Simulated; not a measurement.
# Ba2CuWO6, a composed functional: a self-consistent calculation at fixed positions

Program: an electronic-structure code (development build), plane waves with its own PAW datasets. The cell matches entry 1521256 of the Crystallography Open Database, at 1.026 times its volume per atom.

## Input

Lengths are in Å, energies in eV and positions fractional. Keys for the starting density, mixing and convergence are left out.

```yaml
crystal:
  lattice:
    - [-2.80646651, 2.80646651, 4.35596972]
    - [2.80646651, -2.80646651, 4.35596972]
    - [2.80646651, 2.80646651, -4.35596972]
  atoms:
    - { symbol: Ba, position: [0.75, 0.25, 0.5] }
    - { symbol: Ba, position: [0.25, 0.75, 0.5] }
    - { symbol: Cu, position: [0.0, 0.0, 0.0] }
    - { symbol: W, position: [0.5, 0.5, 0.0] }
    - { symbol: O, position: [0.238, 0.272, 0.51] }
    - { symbol: O, position: [0.272, 0.762, 0.034] }
    - { symbol: O, position: [0.762, 0.728, 0.49] }
    - { symbol: O, position: [0.728, 0.238, 0.966] }
    - { symbol: O, position: [0.28, 0.28, 0.0] }
    - { symbol: O, position: [0.72, 0.72, 0.0] }
kpoints:
  mp_grid: { grid: [4, 4, 5], shift: [0.0, 0.0, 0.5] }
magnetization:
  spin_polarized: false
scf:
  occupations: { method: fermi_dirac }
  lower_state_search: "off"
hamiltonian:
  pseudopotentials: { kind: paw }
  xc: { exchange: rpw86, correlation: vwn5 }
basis:
  ecutwfc: 420
```

## Result

- Free energy: -32866.3203 eV per cell, -3286.6320 eV per atom (its zero depends on the PAW datasets)
- Energy extrapolated to zero smearing: -32866.2765 eV per cell
- Valence electrons: 89
- k-points at the start of the run: 42
- Spin: not polarised

Electrons near each atom are the smooth valence density's integral over a sphere (radii in Å: Ba 1.40, Cu 1.40, W 1.40, O 0.95). The spheres may overlap, only waves up to 11 Å⁻¹ are summed, and the values aren't ionic charges.

| Atom | Electrons |
|---|---|
| Ba 1 | 7.40 |
| Ba 2 | 7.40 |
| Cu 3 | 18.63 |
| W 4 | 13.29 |
| O 5 | 5.76 |
| O 6 | 5.76 |
| O 7 | 5.76 |
| O 8 | 5.76 |
| O 9 | 5.78 |
| O 10 | 5.78 |

Long-wave Fourier components of the smooth valence density, as its integral over the cell times exp(-iG·r), in electrons:

| h k l | d, Å | Re | Im |
|---|---|---|---|
| 0 1 0 | 4.718 | 3.82 | 0.00 |
| 0 1 -1 | 4.718 | 3.82 | 0.00 |
| 1 0 0 | 4.718 | 3.82 | 0.00 |
| 1 0 -1 | 4.718 | 3.82 | 0.00 |
| 1 1 -1 | 4.356 | 26.1 | 0.00 |
| 0 0 1 | 3.969 | 24.9 | 0.00 |
| 1 -1 0 | 3.969 | 24.9 | 0.00 |
| 0 2 -1 | 2.934 | 19.2 | 0.00 |
| 1 1 0 | 2.934 | 19.2 | 0.00 |
| 1 1 -2 | 2.934 | 19.2 | 0.00 |
| 2 0 -1 | 2.934 | 19.2 | 0.00 |
| 1 -1 1 | 2.807 | 18.5 | 0.00 |
| 1 -1 -1 | 2.807 | 18.5 | 0.00 |
| 1 2 -2 | 2.579 | 11.4 | 0.00 |

This state isn't known to be the ground state.
